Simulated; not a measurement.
# AsBaPt2Se4, r2SCAN: a self-consistent calculation at fixed positions

Program: an electronic-structure code (development build), plane waves with its own PAW datasets. The cell is a known structure type with other elements put in, then strained and with its atoms displaced. It was generated, and needn't be a real material.

## Input

Lengths are in Å, energies in eV and positions fractional. Keys for the starting density, mixing and convergence are left out.

```yaml
crystal:
  lattice:
    - [-3.540265, 3.643189, 4.145083]
    - [3.541206, -3.643966, 4.146572]
    - [3.54023, 3.643932, -4.145767]
  atoms:
    - { symbol: As, position: [0.513872, 0.464797, 0.995902] }
    - { symbol: Ba, position: [0.998615, 0.950408, 0.002969] }
    - { symbol: Pt, position: [0.697352, 0.22317, 0.485688] }
    - { symbol: Pt, position: [0.333657, 0.798456, 0.510146] }
    - { symbol: Se, position: [0.866749, 0.861494, 0.405868] }
    - { symbol: Se, position: [0.513239, 0.435576, 0.600934] }
    - { symbol: Se, position: [0.125493, 0.540888, 0.001339] }
    - { symbol: Se, position: [0.528005, 0.139985, 0.015337] }
kpoints:
  mp_grid: { grid: [4, 4, 4], shift: [0.5, 0.5, 0.5] }
magnetization:
  spin_polarized: false
scf:
  occupations: { method: fermi_dirac }
  lower_state_search: "off"
hamiltonian:
  pseudopotentials: { kind: paw }
  xc: r2scan
basis:
  ecutwfc: 500
```

## Result

- Free energy: -57817.4173 eV per cell, -7227.1772 eV per atom (its zero depends on the PAW datasets)
- Energy extrapolated to zero smearing: -57817.3607 eV per cell
- Valence electrons: 125
- k-points at the start of the run: 32
- Spin: not polarised

Electrons near each atom are the smooth valence density's integral over a sphere (radii in Å: As 1.40, Ba 1.40, Pt 1.40, Se 1.40). The spheres may overlap, only waves up to 11 Å⁻¹ are summed, and the values aren't ionic charges.

| Atom | Electrons |
|---|---|
| As 1 | 14.10 |
| Ba 2 | 7.34 |
| Pt 3 | 17.14 |
| Pt 4 | 16.74 |
| Se 5 | 14.95 |
| Se 6 | 15.50 |
| Se 7 | 14.99 |
| Se 8 | 15.22 |

Long-wave Fourier components of the smooth valence density, as its integral over the cell times exp(-iG·r), in electrons:

| h k l | d, Å | Re | Im |
|---|---|---|---|
| 0 1 -1 | 5.474 | -21.2 | 1.86 |
| 1 0 0 | 5.473 | -27.2 | 6.44 |
| 0 1 0 | 5.386 | -7.48 | -3.13 |
| 1 0 -1 | 5.384 | -1.18 | -4.31 |
| 1 -1 0 | 5.079 | -7.65 | -13.7 |
| 0 0 1 | 5.079 | -5.87 | -1.14 |
| 1 1 -1 | 4.146 | -32.4 | 6.64 |
| 1 -1 1 | 3.644 | 3.54 | -1.07 |
| 1 -1 -1 | 3.541 | -0.87 | -3.18 |
| 0 2 -1 | 3.212 | 36.2 | -35.1 |
| 1 1 0 | 3.212 | 29.6 | 34.1 |
| 1 1 -2 | 3.212 | 30.0 | 33.7 |
| 2 0 -1 | 3.211 | 25.5 | -34.6 |
| 1 -2 1 | 3.018 | -7.17 | -18.8 |

This state isn't known to be the ground state.
